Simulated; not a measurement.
# Ni2O2Cl2, BLYP: a self-consistent calculation at fixed positions

Program: an electronic-structure code (development build), plane waves with its own PAW datasets. The cell is a known structure type with other elements put in, at an estimated volume. It was generated, and needn't be a real material.

## Input

Lengths are in Å, energies in eV and positions fractional. Keys for the starting density, mixing and convergence are left out.

```yaml
crystal:
  lattice:
    - [3.543969, 0.0, 0.0]
    - [0.0, 3.534179, 0.0]
    - [0.0, 0.0, 7.508907]
  atoms:
    - { symbol: Ni, position: [0.0, 0.5, 0.07], spin: 2, spin_axis: [1.0, 0.0, 0.0] }
    - { symbol: Ni, position: [0.5, 0.0, 0.93], spin: 2, spin_axis: [-0.5, 0.86602, 0.0] }
    - { symbol: O, position: [0.0, 0.0, 0.94] }
    - { symbol: O, position: [0.5, 0.5, 0.06] }
    - { symbol: Cl, position: [0.0, 0.0, 0.3] }
    - { symbol: Cl, position: [0.5, 0.5, 0.7] }
kpoints:
  mp_grid: { grid: [5, 5, 3], shift: [0.5, 0.0, 0.0] }
magnetization:
  noncollinear: true
  spin_orbit: false
scf:
  occupations: { method: fermi_dirac }
hamiltonian:
  pseudopotentials: { kind: paw }
  xc: blyp
basis:
  ecutwfc: 420
```

## Result

- Free energy: -15001.6662 eV per cell, -2500.2777 eV per atom (its zero depends on the PAW datasets)
- Energy extrapolated to zero smearing: -15001.6096 eV per cell
- Valence electrons: 62
- k-points at the start of the run: 18
- Spin: spinor wavefunctions
- Total spin moment of the cell: about (1.5, 2.5, 0.0) μB

Electrons near each atom are the smooth valence density's integral over a sphere (radii in Å: Ni 1.38, O 0.95, Cl 1.28). The spheres may overlap, only waves up to 11 Å⁻¹ are summed, and the values aren't ionic charges. The spin moments are the program's own, under a smooth weight round each atom that overlaps its neighbours', so an atom can show some of a neighbour's spin and they needn't add up to the total.

| Atom | Electrons | Spin moment (x, y, z), μB |
|---|---|---|
| Ni 1 | 18.54 | 0.48, 0.84, 0.00 |
| Ni 2 | 18.54 | 0.48, 0.84, 0.00 |
| O 3 | 5.78 | 0.22, 0.38, 0.00 |
| O 4 | 5.78 | 0.22, 0.38, 0.00 |
| Cl 5 | 6.12 | 0.10, 0.18, 0.00 |
| Cl 6 | 6.12 | 0.10, 0.18, 0.00 |

Long-wave Fourier components of the smooth valence density, as its integral over the cell times exp(-iG·r), in electrons:

| h k l | d, Å | Re | Im |
|---|---|---|---|
| 0 0 1 | 7.509 | 37.4 | 0.00 |
| 0 0 2 | 3.755 | 18.5 | 0.00 |
| 1 0 1 | 3.205 | 0.00 | -15.5 |
| 1 0 -1 | 3.205 | 0.00 | 15.5 |
| 0 1 1 | 3.198 | 0.00 | 7.88 |
| 0 1 -1 | 3.198 | 0.00 | -7.88 |
| 1 0 2 | 2.577 | 0.00 | -10.7 |
| 1 0 -2 | 2.577 | 0.00 | 10.7 |
| 0 1 2 | 2.573 | 0.00 | 27.7 |
| 0 1 -2 | 2.573 | 0.00 | -27.7 |
| 0 0 3 | 2.503 | 13.4 | 0.00 |
| 1 1 0 | 2.502 | -11.7 | 0.00 |
| 1 -1 0 | 2.502 | -11.7 | 0.00 |
| 1 1 1 | 2.374 | -15.9 | 0.00 |

This state isn't known to be the ground state.
